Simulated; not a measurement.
# O7Cu3YBa2, PBE: a self-consistent calculation at fixed positions

Program: an electronic-structure code (development build), plane waves with its own PAW datasets. The cell is strained, with displaced atoms. It was generated, and needn't be a real material.

## Input

Lengths are in Å, energies in eV and positions fractional. Keys for the starting density, mixing and convergence are left out.

```yaml
crystal:
  lattice:
    - [3.655841, -0.002274, 0.010773]
    - [-0.002309, 3.923188, 0.096988]
    - [0.032887, 0.291515, 11.587493]
  atoms:
    - { symbol: O, position: [0.966463, 0.520989, 0.345789] }
    - { symbol: O, position: [0.985501, 0.543907, 0.623339] }
    - { symbol: Cu, position: [0.956324, 0.952231, 0.995065] }
    - { symbol: "Y", position: [0.50291, 0.516334, 0.519491] }
    - { symbol: Cu, position: [0.004168, 0.017395, 0.34497] }
    - { symbol: Cu, position: [0.030851, 0.965763, 0.666546] }
    - { symbol: O, position: [0.477775, 0.995413, 0.362457] }
    - { symbol: O, position: [0.504119, 0.973474, 0.614054] }
    - { symbol: O, position: [0.003816, 0.47439, 0.990924] }
    - { symbol: O, position: [0.005028, 0.014803, 0.168628] }
    - { symbol: O, position: [0.067303, 0.01465, 0.834728] }
    - { symbol: Ba, position: [0.524077, 0.540272, 0.1725] }
    - { symbol: Ba, position: [0.454851, 0.500174, 0.821147] }
kpoints:
  mp_grid: { grid: [5, 5, 2], shift: [0.5, 0.0, 0.5] }
magnetization:
  spin_polarized: false
scf:
  occupations: { method: fermi_dirac }
  lower_state_search: "off"
hamiltonian:
  pseudopotentials: { kind: paw }
  xc: pbe
basis:
  ecutwfc: 420
```

## Result

- Free energy: -39598.5132 eV per cell, -3046.0395 eV per atom (its zero depends on the PAW datasets)
- Energy extrapolated to zero smearing: -39598.4312 eV per cell
- Valence electrons: 130
- k-points at the start of the run: 25
- Spin: not polarised

Electrons near each atom are the smooth valence density's integral over a sphere (radii in Å: O 0.95, Cu 1.40, Y 1.40, Ba 1.40). The spheres may overlap, only waves up to 11 Å⁻¹ are summed, and the values aren't ionic charges.

| Atom | Electrons |
|---|---|
| O 1 | 5.62 |
| O 2 | 5.79 |
| Cu 3 | 19.05 |
| Y 4 | 9.08 |
| Cu 5 | 19.61 |
| Cu 6 | 19.73 |
| O 7 | 5.70 |
| O 8 | 5.76 |
| O 9 | 5.64 |
| O 10 | 5.62 |
| O 11 | 5.72 |
| Ba 12 | 7.48 |
| Ba 13 | 7.55 |

Long-wave Fourier components of the smooth valence density, as its integral over the cell times exp(-iG·r), in electrons:

| h k l | d, Å | Re | Im |
|---|---|---|---|
| 0 0 1 | 11.577 | -7.16 | 1.60 |
| 0 0 2 | 5.788 | -0.16 | 0.08 |
| 0 1 0 | 3.920 | 34.9 | 9.70 |
| 0 0 3 | 3.859 | 41.1 | 5.20 |
| 0 1 1 | 3.770 | -4.33 | 0.18 |
| 0 1 -1 | 3.658 | 4.27 | 0.73 |
| 1 0 0 | 3.656 | 44.7 | -1.09 |
| 1 0 1 | 3.492 | 16.5 | 3.75 |
| 1 0 -1 | 3.480 | 5.78 | 3.79 |
| 0 1 2 | 3.323 | -0.83 | 6.30 |
| 0 1 -2 | 3.173 | -13.6 | -0.23 |
| 1 0 2 | 3.099 | -0.07 | 10.1 |
| 1 0 -2 | 3.083 | -1.58 | 3.13 |
| 0 0 4 | 2.894 | -17.1 | -2.70 |

This state isn't known to be the ground state.
